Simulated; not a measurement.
# K2O4Cr2, r2SCAN: a self-consistent calculation at fixed positions

Program: an electronic-structure code (development build), plane waves with its own PAW datasets. The cell matches entry 1534559 of the Crystallography Open Database, at 1.003 times its volume per atom.

## Input

Lengths are in Å, energies in eV and positions fractional. Keys for the starting density, mixing and convergence are left out.

```yaml
crystal:
  lattice:
    - [1.52385325, 0.8798007, 5.97086133]
    - [-1.52385325, 0.8798007, 5.97086133]
    - [0.0, -3.51920278, 11.94172265]
  atoms:
    - { symbol: K, position: [0.0, 0.0, 0.0] }
    - { symbol: K, position: [0.0, 0.0, 0.5] }
    - { symbol: O, position: [0.2241, 0.2241, 0.11205] }
    - { symbol: O, position: [0.2241, 0.2241, 0.61205] }
    - { symbol: O, position: [0.7759, 0.7759, 0.38795] }
    - { symbol: O, position: [0.7759, 0.7759, 0.88795] }
    - { symbol: Cr, position: [0.5, 0.5, 0.25] }
    - { symbol: Cr, position: [0.5, 0.5, 0.75] }
kpoints:
  mp_grid: { grid: [7, 7, 4], shift: [0.0, 0.0, 0.5] }
magnetization:
  spin_polarized: true
scf:
  occupations: { method: fermi_dirac }
hamiltonian:
  pseudopotentials: { kind: paw }
  xc: r2scan
basis:
  ecutwfc: 500
```

## Result

- Free energy: -12131.4966 eV per cell, -1516.4371 eV per atom (its zero depends on the PAW datasets)
- Energy extrapolated to zero smearing: -12131.4966 eV per cell
- Valence electrons: 70
- k-points at the start of the run: 98 (the crystal's symmetry wasn't imposed)
- Spin: collinear
- Total spin moment of the cell: about 0.0 μB

Electrons near each atom are the smooth valence density's integral over a sphere (radii in Å: K 1.40, O 0.95, Cr 1.40). The spheres may overlap, only waves up to 11 Å⁻¹ are summed, and the values aren't ionic charges. The spin moments are the program's own, from other spheres that don't overlap.

| Atom | Electrons | Spin moment, μB |
|---|---|---|
| K 1 | 7.98 | 0.00 |
| K 2 | 7.98 | 0.00 |
| O 3 | 5.75 | -0.01 |
| O 4 | 5.75 | 0.01 |
| O 5 | 5.75 | -0.01 |
| O 6 | 5.75 | 0.01 |
| Cr 7 | 13.78 | -2.45 |
| Cr 8 | 13.78 | 2.45 |

Long-wave Fourier components of the smooth valence density, as its integral over the cell times exp(-iG·r), in electrons:

| h k l | d, Å | Re | Im |
|---|---|---|---|
| 1 1 2 | 5.971 | -20.4 | 0.00 |
| 2 2 4 | 2.985 | 18.1 | 0.00 |
| 0 0 2 | 2.611 | -5.44 | 0.00 |
| 0 1 0 | 2.611 | -5.43 | 0.00 |
| 1 0 0 | 2.611 | -5.43 | 0.00 |
| 1 1 0 | 2.532 | 9.79 | 0.00 |
| 0 1 2 | 2.532 | 9.77 | 0.00 |
| 1 0 2 | 2.532 | 9.77 | 0.00 |
| 1 1 4 | 2.274 | 33.9 | 0.00 |
| 2 1 2 | 2.274 | 33.9 | 0.00 |
| 1 2 2 | 2.274 | 33.9 | 0.00 |
| 2 2 2 | 2.125 | 1.90 | 0.00 |
| 1 2 4 | 2.125 | 1.92 | 0.00 |
| 2 1 4 | 2.125 | 1.92 | 0.00 |

This state isn't known to be the ground state.
